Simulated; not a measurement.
# Na8Au8, r2SCAN: a self-consistent calculation at fixed positions

Program: an electronic-structure code (development build), plane waves with its own PAW datasets. The cell is a known structure type with other elements put in, at an estimated volume. It was generated, and needn't be a real material.

## Input

Lengths are in Å, energies in eV and positions fractional. Keys for the starting density, mixing and convergence are left out.

```yaml
crystal:
  lattice:
    - [6.056336, 0.0, 0.0]
    - [0.0, 5.95864, 0.0]
    - [0.0, 0.0, 10.609972]
  atoms:
    - { symbol: Na, position: [0.1472, 0.6574, 0.3331] }
    - { symbol: Na, position: [0.3528, 0.3426, 0.8331] }
    - { symbol: Na, position: [0.6472, 0.8426, 0.6669] }
    - { symbol: Na, position: [0.8528, 0.1574, 0.1669] }
    - { symbol: Au, position: [0.3051, 0.1603, 0.2841] }
    - { symbol: Au, position: [0.1949, 0.8397, 0.7841] }
    - { symbol: Au, position: [0.8051, 0.3397, 0.7159] }
    - { symbol: Au, position: [0.6949, 0.6603, 0.2159] }
    - { symbol: Na, position: [0.4057, 0.9244, 0.0366] }
    - { symbol: Na, position: [0.0943, 0.0756, 0.5366] }
    - { symbol: Na, position: [0.9057, 0.5756, 0.9634] }
    - { symbol: Na, position: [0.5943, 0.4244, 0.4634] }
    - { symbol: Au, position: [0.4201, 0.424, 0.1306] }
    - { symbol: Au, position: [0.0799, 0.576, 0.6306] }
    - { symbol: Au, position: [0.9201, 0.076, 0.8694] }
    - { symbol: Au, position: [0.5799, 0.924, 0.3694] }
kpoints:
  mp_grid: { grid: [3, 3, 2], shift: [0.5, 0.5, 0.0] }
magnetization:
  spin_polarized: false
scf:
  occupations: { method: fermi_dirac, width: 0.0119 }
  lower_state_search: "off"
hamiltonian:
  pseudopotentials: { kind: paw }
  xc: r2scan
basis:
  ecutwfc: 500
```

## Result

- Free energy: -117216.1792 eV per cell, -7326.0112 eV per atom (its zero depends on the PAW datasets)
- Energy extrapolated to zero smearing: -117216.1769 eV per cell
- Valence electrons: 224
- k-points at the start of the run: 8
- Spin: not polarised

Electrons near each atom are the smooth valence density's integral over a sphere (radii in Å: Na 1.40, Au 1.40). The spheres may overlap, only waves up to 11 Å⁻¹ are summed, and the values aren't ionic charges.

| Atom | Electrons |
|---|---|
| Na 1 | 8.27 |
| Na 2 | 8.27 |
| Na 3 | 8.27 |
| Na 4 | 8.27 |
| Au 5 | 18.18 |
| Au 6 | 18.18 |
| Au 7 | 18.18 |
| Au 8 | 18.18 |
| Na 9 | 8.27 |
| Na 10 | 8.27 |
| Na 11 | 8.27 |
| Na 12 | 8.27 |
| Au 13 | 18.15 |
| Au 14 | 18.15 |
| Au 15 | 18.15 |
| Au 16 | 18.15 |

Long-wave Fourier components of the smooth valence density, as its integral over the cell times exp(-iG·r), in electrons:

| h k l | d, Å | Re | Im |
|---|---|---|---|
| 0 0 2 | 5.305 | -50.9 | 0.00 |
| 1 0 1 | 5.260 | 0.00 | 52.1 |
| 1 0 -1 | 5.260 | 0.00 | -52.1 |
| 0 1 1 | 5.195 | 0.00 | -7.73 |
| 0 1 -1 | 5.195 | 0.00 | -7.73 |
| 1 1 0 | 4.247 | 0.00 | -6.20 |
| 1 -1 0 | 4.247 | 0.00 | -6.20 |
| 1 0 2 | 3.990 | 7.90 | 0.00 |
| 1 0 -2 | 3.990 | -7.90 | 0.00 |
| 0 1 2 | 3.962 | 0.00 | 37.9 |
| 0 1 -2 | 3.962 | 0.00 | -37.9 |
| 1 1 1 | 3.943 | 16.4 | 35.0 |
| 1 1 -1 | 3.943 | 16.4 | -35.0 |
| 1 -1 1 | 3.943 | 16.4 | -35.0 |

This state isn't known to be the ground state.
